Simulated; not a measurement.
# TbGe2Al2B2O6, a composed functional: a self-consistent calculation at fixed positions

Program: an electronic-structure code (development build), plane waves with its own PAW datasets. The cell is a stack of two films. It was generated, and needn't be a real material.

## Input

Lengths are in Å, energies in eV and positions fractional. Keys for the starting density, mixing and convergence are left out.

```yaml
crystal:
  lattice:
    - [4.351343, 0.000317, -9.9e-05]
    - [-2.176057, -5.290837, -0.000623]
    - [-0.000166, 0.000927, 7.289892]
  atoms:
    - { symbol: Tb, position: [0.878221, 0.781558, 0.195495] }
    - { symbol: Ge, position: [0.60554, 0.205081, 0.257958] }
    - { symbol: Ge, position: [0.176188, 0.368325, 0.135592] }
    - { symbol: Al, position: [0.630335, 0.11895, 0.497291] }
    - { symbol: Al, position: [0.920976, 0.741466, 0.768742] }
    - { symbol: B, position: [0.604336, 0.051224, 0.887318] }
    - { symbol: B, position: [0.286827, 0.440759, 0.635424] }
    - { symbol: O, position: [0.289796, 0.051139, 0.895071] }
    - { symbol: O, position: [0.719256, 0.979445, 0.720186] }
    - { symbol: O, position: [0.161353, 0.885025, 0.526709] }
    - { symbol: O, position: [0.599867, 0.445289, 0.630449] }
    - { symbol: O, position: [0.164268, 0.507423, 0.792935] }
    - { symbol: O, position: [0.113528, 0.375597, 0.454102] }
kpoints:
  mp_grid: { grid: [5, 4, 3], shift: [0.5, 0.0, 0.5] }
magnetization:
  spin_polarized: false
scf:
  occupations: { method: fermi_dirac }
  lower_state_search: standard
hamiltonian:
  pseudopotentials: { kind: paw }
  xc: { exchange: r2scan, correlation: pbe }
basis:
  ecutwfc: 500
```

## Result

- Free energy: -23361.6512 eV per cell, -1797.0501 eV per atom (its zero depends on the PAW datasets)
- Energy extrapolated to zero smearing: -23361.5738 eV per cell
- Valence electrons: 95
- k-points at the start of the run: 31
- Spin: not polarised

Electrons near each atom are the smooth valence density's integral over a sphere (radii in Å: Tb 1.40, Ge 1.40, Al 1.40, B 1.15, O 0.95). The spheres may overlap, only waves up to 11 Å⁻¹ are summed, and the values aren't ionic charges.

| Atom | Electrons |
|---|---|
| Tb 1 | 16.72 |
| Ge 2 | 13.45 |
| Ge 3 | 12.83 |
| Al 4 | 3.35 |
| Al 5 | 2.55 |
| B 6 | 4.00 |
| B 7 | 4.94 |
| O 8 | 5.86 |
| O 9 | 5.94 |
| O 10 | 5.67 |
| O 11 | 5.95 |
| O 12 | 5.89 |
| O 13 | 5.79 |

Long-wave Fourier components of the smooth valence density, as its integral over the cell times exp(-iG·r), in electrons:

| h k l | d, Å | Re | Im |
|---|---|---|---|
| 0 0 1 | 7.290 | 1.66 | -14.8 |
| 0 1 0 | 5.291 | -0.28 | -9.18 |
| 0 1 -1 | 4.282 | 6.53 | -0.25 |
| 0 1 1 | 4.281 | -2.68 | 1.52 |
| 1 -1 0 | 4.025 | 3.70 | -2.90 |
| 1 0 0 | 4.024 | 7.45 | -2.14 |
| 0 0 2 | 3.645 | -21.3 | -16.0 |
| 1 -1 1 | 3.523 | -2.31 | -1.59 |
| 1 0 -1 | 3.523 | -5.22 | 4.20 |
| 1 -1 -1 | 3.523 | 11.4 | 8.06 |
| 1 0 1 | 3.523 | 10.9 | -9.89 |
| 0 1 -2 | 3.002 | -5.13 | -9.15 |
| 0 1 2 | 3.001 | 2.60 | 9.18 |
| 1 -2 0 | 2.740 | -14.4 | -27.5 |

This state isn't known to be the ground state.
